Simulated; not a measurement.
# V2Ir6, r2SCAN: a self-consistent calculation at fixed positions

Program: an electronic-structure code (development build), plane waves with its own PAW datasets. The cell is a slab in vacuum. It was generated, and needn't be a real material.

## Input

Lengths are in Å, energies in eV and positions fractional. Keys for the starting density, mixing and convergence are left out.

```yaml
crystal:
  lattice:
    - [3.74422, 0.0, 0.0]
    - [0.002643, -3.829674, 0.0]
    - [0.0, 0.0, 19.128107]
  atoms:
    - { symbol: V, position: [0.026965, 0.997026, 0.051179] }
    - { symbol: V, position: [0.002879, 0.966614, 0.244094] }
    - { symbol: Ir, position: [0.964036, 0.489318, 0.147901] }
    - { symbol: Ir, position: [0.965286, 0.479564, 0.344349] }
    - { symbol: Ir, position: [0.495324, 0.492193, 0.048746] }
    - { symbol: Ir, position: [0.486473, 0.487478, 0.243798] }
    - { symbol: Ir, position: [0.508477, 0.987736, 0.147954] }
    - { symbol: Ir, position: [0.48664, 0.961052, 0.347926] }
kpoints:
  mp_grid: { grid: [5, 5, 1], shift: [0.5, 0.5, 0.0] }
magnetization:
  spin_polarized: false
scf:
  occupations: { method: fermi_dirac }
  lower_state_search: "off"
hamiltonian:
  pseudopotentials: { kind: paw }
  xc: r2scan
basis:
  ecutwfc: 500
```

## Result

- Free energy: -77523.8748 eV per cell, -9690.4843 eV per atom (its zero depends on the PAW datasets)
- Energy extrapolated to zero smearing: -77523.7328 eV per cell
- Valence electrons: 128
- k-points at the start of the run: 13
- Spin: not polarised

Electrons near each atom are the smooth valence density's integral over a sphere (radii in Å: V 1.40, Ir 1.40). The spheres may overlap, only waves up to 11 Å⁻¹ are summed, and the values aren't ionic charges.

| Atom | Electrons |
|---|---|
| V 1 | 12.20 |
| V 2 | 12.56 |
| Ir 3 | 16.44 |
| Ir 4 | 16.01 |
| Ir 5 | 16.03 |
| Ir 6 | 16.34 |
| Ir 7 | 16.42 |
| Ir 8 | 15.95 |

Long-wave Fourier components of the smooth valence density, as its integral over the cell times exp(-iG·r), in electrons:

| h k l | d, Å | Re | Im |
|---|---|---|---|
| 0 0 1 | 19.128 | 30.3 | -93.1 |
| 0 0 2 | 9.564 | -25.8 | -19.5 |
| 0 0 3 | 6.376 | 13.6 | -12.5 |
| 0 0 4 | 4.782 | -11.6 | -22.6 |
| 0 1 0 | 3.830 | -5.39 | 2.18 |
| 0 0 5 | 3.826 | -0.54 | 4.95 |
| 0 1 1 | 3.755 | -0.44 | 2.35 |
| 0 1 -1 | 3.755 | -4.74 | -4.57 |
| 1 0 0 | 3.744 | -5.43 | 1.73 |
| 1 0 1 | 3.675 | -0.29 | 2.32 |
| 1 0 -1 | 3.675 | -4.55 | -3.90 |
| 0 1 2 | 3.555 | -0.48 | -0.59 |
| 0 1 -2 | 3.555 | 2.14 | -2.98 |
| 1 0 2 | 3.487 | 0.05 | -0.73 |

This state isn't known to be the ground state.
